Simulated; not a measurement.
# Ni2Y2In4, PBEsol: a self-consistent calculation at fixed positions

Program: an electronic-structure code (development build), plane waves with its own PAW datasets. The cell is strained, with displaced atoms. It was generated, and needn't be a real material.

## Input

Lengths are in Å, energies in eV and positions fractional. Keys for the starting density, mixing and convergence are left out.

```yaml
crystal:
  lattice:
    - [4.229675, -0.04434, 0.003991]
    - [2.168371, -5.152623, 0.013496]
    - [-0.006751, 0.016115, -7.25763]
  atoms:
    - { symbol: Ni, position: [0.776434, 0.43794, 0.775246] }
    - { symbol: Ni, position: [0.262049, 0.559205, 0.262924] }
    - { symbol: "Y", position: [0.057422, 0.860787, 0.716596] }
    - { symbol: "Y", position: [0.885768, 0.135123, 0.237474] }
    - { symbol: In, position: [0.315196, 0.302966, 0.002422] }
    - { symbol: In, position: [0.57217, 0.728076, 0.443626] }
    - { symbol: In, position: [0.677904, 0.753418, 0.030033] }
    - { symbol: In, position: [0.323703, 0.314597, 0.537748] }
kpoints:
  mp_grid: { grid: [5, 4, 3], shift: [0.0, 0.0, 0.5] }
magnetization:
  spin_polarized: false
scf:
  occupations: { method: fermi_dirac }
  lower_state_search: "off"
hamiltonian:
  pseudopotentials: { kind: paw }
  xc: pbesol
basis:
  ecutwfc: 420
```

## Result

- Free energy: -41303.6520 eV per cell, -5162.9565 eV per atom (its zero depends on the PAW datasets)
- Energy extrapolated to zero smearing: -41303.5862 eV per cell
- Valence electrons: 110
- k-points at the start of the run: 31
- Spin: not polarised

Electrons near each atom are the smooth valence density's integral over a sphere (radii in Å: Ni 1.38, Y 1.40, In 1.40). The spheres may overlap, only waves up to 11 Å⁻¹ are summed, and the values aren't ionic charges.

| Atom | Electrons |
|---|---|
| Ni 1 | 17.63 |
| Ni 2 | 18.08 |
| Y 3 | 8.93 |
| Y 4 | 9.02 |
| In 5 | 11.80 |
| In 6 | 11.77 |
| In 7 | 11.70 |
| In 8 | 11.69 |

Long-wave Fourier components of the smooth valence density, as its integral over the cell times exp(-iG·r), in electrons:

| h k l | d, Å | Re | Im |
|---|---|---|---|
| 0 0 1 | 7.258 | 0.94 | -4.01 |
| 0 1 0 | 5.130 | -28.4 | 1.19 |
| 0 1 -1 | 4.198 | -7.33 | -2.57 |
| 0 1 1 | 4.180 | 7.97 | -3.41 |
| 1 1 0 | 3.939 | -1.37 | 2.04 |
| 1 0 0 | 3.881 | -7.30 | -2.44 |
| 0 0 2 | 3.629 | -9.41 | 1.59 |
| 1 1 -1 | 3.467 | -25.2 | 2.36 |
| 1 1 1 | 3.457 | 11.9 | -3.28 |
| 1 0 1 | 3.423 | -14.7 | 14.8 |
| 1 0 -1 | 3.423 | 21.6 | 0.87 |
| 0 1 -2 | 2.969 | 16.0 | 6.84 |
| 0 1 2 | 2.956 | 8.77 | -7.49 |
| 1 2 0 | 2.687 | 8.45 | 0.19 |

This state isn't known to be the ground state.
